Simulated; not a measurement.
# Se4Cr2Cu2, PBE: a self-consistent calculation at fixed positions

Program: an electronic-structure code (development build), plane waves with its own PAW datasets. The cell is a slab in vacuum. It was generated, and needn't be a real material.

## Input

Lengths are in Å, energies in eV and positions fractional. Keys for the starting density, mixing and convergence are left out.

```yaml
crystal:
  lattice:
    - [3.82251, 0.0, 0.0]
    - [1.552291, 6.611431, 0.0]
    - [0.0, 0.0, 22.18462495]
  atoms:
    - { symbol: Se, position: [0.793223, 0.954473, 0.42860762] }
    - { symbol: Se, position: [0.293108, 0.852885, 0.5795956] }
    - { symbol: Se, position: [0.539036, 0.325745, 0.45595828] }
    - { symbol: Se, position: [0.151971, 0.261804, 0.58976762] }
    - { symbol: Cr, position: [0.140091, 0.219095, 0.38314824] }
    - { symbol: Cr, position: [0.695864, 0.128966, 0.53697632] }
    - { symbol: Cu, position: [0.353822, 0.740774, 0.46489886] }
    - { symbol: Cu, position: [0.905702, 0.633006, 0.61685176] }
kpoints:
  mp_grid: { grid: [5, 3, 1], shift: [0.5, 0.0, 0.0] }
magnetization:
  spin_polarized: false
scf:
  occupations: { method: gaussian, width: 0.0122 }
  lower_state_search: "off"
hamiltonian:
  pseudopotentials: { kind: paw }
  xc: pbe
efield:
  axis: 3
  dipole_correction: true
  amplitude: 0.001
basis:
  ecutwfc: 420
```

## Result

- Free energy: -41876.5473 eV per cell, -5234.5684 eV per atom (its zero depends on the PAW datasets)
- Energy extrapolated to zero smearing: -41876.5465 eV per cell
- Valence electrons: 130
- k-points at the start of the run: 8
- Spin: not polarised

Electrons near each atom are the smooth valence density's integral over a sphere (radii in Å: Se 1.40, Cr 1.40, Cu 1.40). The spheres may overlap, only waves up to 11 Å⁻¹ are summed, and the values aren't ionic charges.

| Atom | Electrons |
|---|---|
| Se 1 | 15.07 |
| Se 2 | 14.99 |
| Se 3 | 15.20 |
| Se 4 | 15.08 |
| Cr 5 | 12.93 |
| Cr 6 | 13.49 |
| Cu 7 | 18.26 |
| Cu 8 | 18.20 |

Long-wave Fourier components of the smooth valence density, as the integral over the cell of the density times exp(-iG·r), in electrons:

| h k l | d, Å | Re | Im |
|---|---|---|---|
| 0 0 1 | 22.185 | -113 | 7.32 |
| 0 0 2 | 11.092 | 70.0 | -9.97 |
| 0 0 3 | 7.395 | -18.5 | 5.46 |
| 0 1 0 | 6.611 | 13.2 | -2.32 |
| 0 1 1 | 6.336 | -23.8 | -6.25 |
| 0 1 -1 | 6.336 | -2.72 | 9.70 |
| 0 1 2 | 5.679 | 26.2 | 10.5 |
| 0 1 -2 | 5.679 | -0.86 | -11.1 |
| 0 0 4 | 5.546 | -22.1 | 5.26 |
| 0 1 3 | 4.929 | -16.3 | -7.47 |
| 0 1 -3 | 4.929 | -3.91 | 4.98 |
| 0 0 5 | 4.437 | 41.0 | -18.3 |
| 0 1 4 | 4.249 | -3.59 | -1.46 |
| 0 1 -4 | 4.249 | 12.7 | 5.95 |

This state isn't known to be the ground state. Spin polarisation was switched off, and a magnetic state may lie much lower.
